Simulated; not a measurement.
# B3N6NaSr4, a composed functional: a self-consistent calculation at fixed positions

Program: an electronic-structure code (development build), plane waves with its own PAW datasets. The cell matches entry 8103450 of the Crystallography Open Database, at 1.002 times its volume per atom.

## Input

Lengths are in Å, energies in eV and positions fractional. Keys for the starting density, mixing and convergence are left out.

```yaml
crystal:
  lattice:
    - [-3.786974, 3.786974, 3.786974]
    - [3.786974, -3.786974, 3.786974]
    - [3.786974, 3.786974, -3.786974]
  atoms:
    - { symbol: B, position: [0.0, 0.5, 0.5] }
    - { symbol: B, position: [0.5, 0.0, 0.5] }
    - { symbol: B, position: [0.5, 0.5, 0.0] }
    - { symbol: "N", position: [0.0, 0.325, 0.325] }
    - { symbol: "N", position: [0.325, 0.0, 0.325] }
    - { symbol: "N", position: [0.0, 0.675, 0.675] }
    - { symbol: "N", position: [0.675, 0.0, 0.675] }
    - { symbol: "N", position: [0.325, 0.325, 0.0] }
    - { symbol: "N", position: [0.675, 0.675, 0.0] }
    - { symbol: Na, position: [0.0, 0.0, 0.0] }
    - { symbol: Sr, position: [0.5, 0.5, 0.5] }
    - { symbol: Sr, position: [0.5, 0.0, 0.0] }
    - { symbol: Sr, position: [0.0, 0.0, 0.5] }
    - { symbol: Sr, position: [0.0, 0.5, 0.0] }
kpoints:
  mp_grid: { grid: [4, 4, 4], shift: [0.5, 0.5, 0.5] }
magnetization:
  spin_polarized: false
scf:
  occupations: { method: fermi_dirac }
  lower_state_search: "off"
hamiltonian:
  pseudopotentials: { kind: paw }
  xc: { exchange: r2scan, correlation: pbesol }
basis:
  ecutwfc: 500
```

## Result

- Free energy: -18543.5253 eV per cell, -1324.5375 eV per atom (its zero depends on the PAW datasets)
- Energy extrapolated to zero smearing: -18543.5253 eV per cell
- Valence electrons: 88
- k-points at the start of the run: 6
- Spin: not polarised

Electrons near each atom are the smooth valence density's integral over a sphere (radii in Å: B 1.15, N 1.02, Na 1.40, Sr 1.40). The spheres may overlap, only waves up to 11 Å⁻¹ are summed, and the values aren't ionic charges.

| Atom | Electrons |
|---|---|
| B 1 | 4.54 |
| B 2 | 4.54 |
| B 3 | 4.54 |
| N 4 | 5.15 |
| N 5 | 5.15 |
| N 6 | 5.15 |
| N 7 | 5.15 |
| N 8 | 5.15 |
| N 9 | 5.15 |
| Na 10 | 8.48 |
| Sr 11 | 8.04 |
| Sr 12 | 8.04 |
| Sr 13 | 8.04 |
| Sr 14 | 8.04 |

Long-wave Fourier components of the smooth valence density, as its integral over the cell times exp(-iG·r), in electrons:

| h k l | d, Å | Re | Im |
|---|---|---|---|
| 0 0 1 | 5.356 | 6.69 | 0.00 |
| 0 1 0 | 5.356 | 6.69 | 0.00 |
| 0 1 -1 | 5.356 | 6.69 | 0.00 |
| 1 0 0 | 5.356 | 6.69 | 0.00 |
| 1 0 -1 | 5.356 | 6.69 | 0.00 |
| 1 -1 0 | 5.356 | 6.69 | 0.00 |
| 1 1 -1 | 3.787 | 0.64 | 0.00 |
| 1 -1 1 | 3.787 | 0.64 | 0.00 |
| 1 -1 -1 | 3.787 | 0.64 | 0.00 |
| 0 1 1 | 3.092 | -5.66 | 0.00 |
| 0 1 -2 | 3.092 | -5.66 | 0.00 |
| 0 2 -1 | 3.092 | -5.66 | 0.00 |
| 1 0 1 | 3.092 | -5.66 | 0.00 |
| 1 0 -2 | 3.092 | -5.66 | 0.00 |

This state isn't known to be the ground state.
